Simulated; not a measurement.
# Rb4I4O12, a composed functional: a self-consistent calculation at fixed positions

Program: an electronic-structure code (development build), plane waves with its own PAW datasets. The cell is disordered. It was generated, and needn't be a real material.

## Input

Lengths are in Å, energies in eV and positions fractional. Keys for the starting density, mixing and convergence are left out.

```yaml
crystal:
  lattice:
    - [7.176508, -0.158863, -0.139146]
    - [-2.030992, 7.338542, 0.064069]
    - [-0.251849, -0.199008, 7.387046]
  atoms:
    - { symbol: Rb, position: [0.758674, 0.375745, 0.848489] }
    - { symbol: Rb, position: [0.311925, 0.495658, 0.054234] }
    - { symbol: Rb, position: [0.656604, 0.755631, 0.550827] }
    - { symbol: Rb, position: [0.867777, 0.378742, 0.354406] }
    - { symbol: I, position: [0.974705, 0.092782, 0.058219] }
    - { symbol: I, position: [0.779755, 0.72802, 0.125965] }
    - { symbol: I, position: [0.309011, 0.282996, 0.654127] }
    - { symbol: I, position: [0.397426, 0.095852, 0.35261] }
    - { symbol: O, position: [0.170615, 0.575627, 0.701052] }
    - { symbol: O, position: [0.217289, 0.966908, 0.709776] }
    - { symbol: O, position: [0.515651, 0.019086, 0.737126] }
    - { symbol: O, position: [0.236787, 0.996389, 0.96384] }
    - { symbol: O, position: [0.103514, 0.766705, 0.054305] }
    - { symbol: O, position: [0.663294, 0.002741, 0.256548] }
    - { symbol: O, position: [0.413784, 0.863186, 0.925145] }
    - { symbol: O, position: [0.684007, 0.919639, 0.906024] }
    - { symbol: O, position: [0.058524, 0.747503, 0.800483] }
    - { symbol: O, position: [0.164527, 0.834748, 0.487393] }
    - { symbol: O, position: [0.973312, 0.946973, 0.338048] }
    - { symbol: O, position: [0.266282, 0.52588, 0.47908] }
kpoints:
  mp_grid: { grid: [3, 3, 3], shift: [0.5, 0.0, 0.5] }
magnetization:
  spin_polarized: false
scf:
  occupations: { method: fermi_dirac }
  lower_state_search: "off"
hamiltonian:
  pseudopotentials: { kind: paw }
  xc:
    exchange: { pbe: { weight: 1.0, kappa: 0.487, mu: 0.2124 } }
    correlation: pbesol
basis:
  ecutwfc: 420
```

## Result

- Free energy: -49831.5616 eV per cell, -2491.5781 eV per atom (its zero depends on the PAW datasets)
- Energy extrapolated to zero smearing: -49831.3186 eV per cell
- Valence electrons: 176
- k-points at the start of the run: 14
- Spin: not polarised

Electrons near each atom are the smooth valence density's integral over a sphere (radii in Å: Rb 1.40, I 1.40, O 0.95). The spheres may overlap, only waves up to 11 Å⁻¹ are summed, and the values aren't ionic charges.

| Atom | Electrons |
|---|---|
| Rb 1 | 7.48 |
| Rb 2 | 7.49 |
| Rb 3 | 7.48 |
| Rb 4 | 7.49 |
| I 5 | 15.03 |
| I 6 | 15.06 |
| I 7 | 15.00 |
| I 8 | 14.92 |
| O 9 | 5.26 |
| O 10 | 5.28 |
| O 11 | 5.26 |
| O 12 | 5.32 |
| O 13 | 5.31 |
| O 14 | 5.37 |
| O 15 | 5.24 |
| O 16 | 5.36 |
| O 17 | 5.24 |
| O 18 | 5.23 |
| O 19 | 5.35 |
| O 20 | 5.35 |

Long-wave Fourier components of the smooth valence density, as the integral over the cell of the density times exp(-iG·r), in electrons:

| h k l | d, Å | Re | Im |
|---|---|---|---|
| 0 0 1 | 7.381 | 11.0 | -0.60 |
| 0 1 0 | 7.290 | 31.4 | 9.44 |
| 1 0 0 | 6.864 | 4.89 | -17.2 |
| 1 -1 0 | 5.924 | 10.3 | -11.4 |
| 0 1 -1 | 5.252 | 7.74 | 24.2 |
| 1 0 -1 | 5.178 | -5.82 | 27.7 |
| 0 1 1 | 5.124 | 12.5 | 3.33 |
| 1 0 1 | 4.888 | 39.5 | 9.43 |
| 1 -1 -1 | 4.689 | 4.02 | 18.8 |
| 1 -1 1 | 4.555 | 9.37 | -1.21 |
| 1 1 0 | 4.402 | -17.7 | 9.40 |
| 1 1 -1 | 3.870 | 16.3 | -7.69 |
| 1 1 1 | 3.697 | 12.3 | -7.95 |
| 1 -2 0 | 3.691 | -0.33 | -12.5 |

This state isn't known to be the ground state.
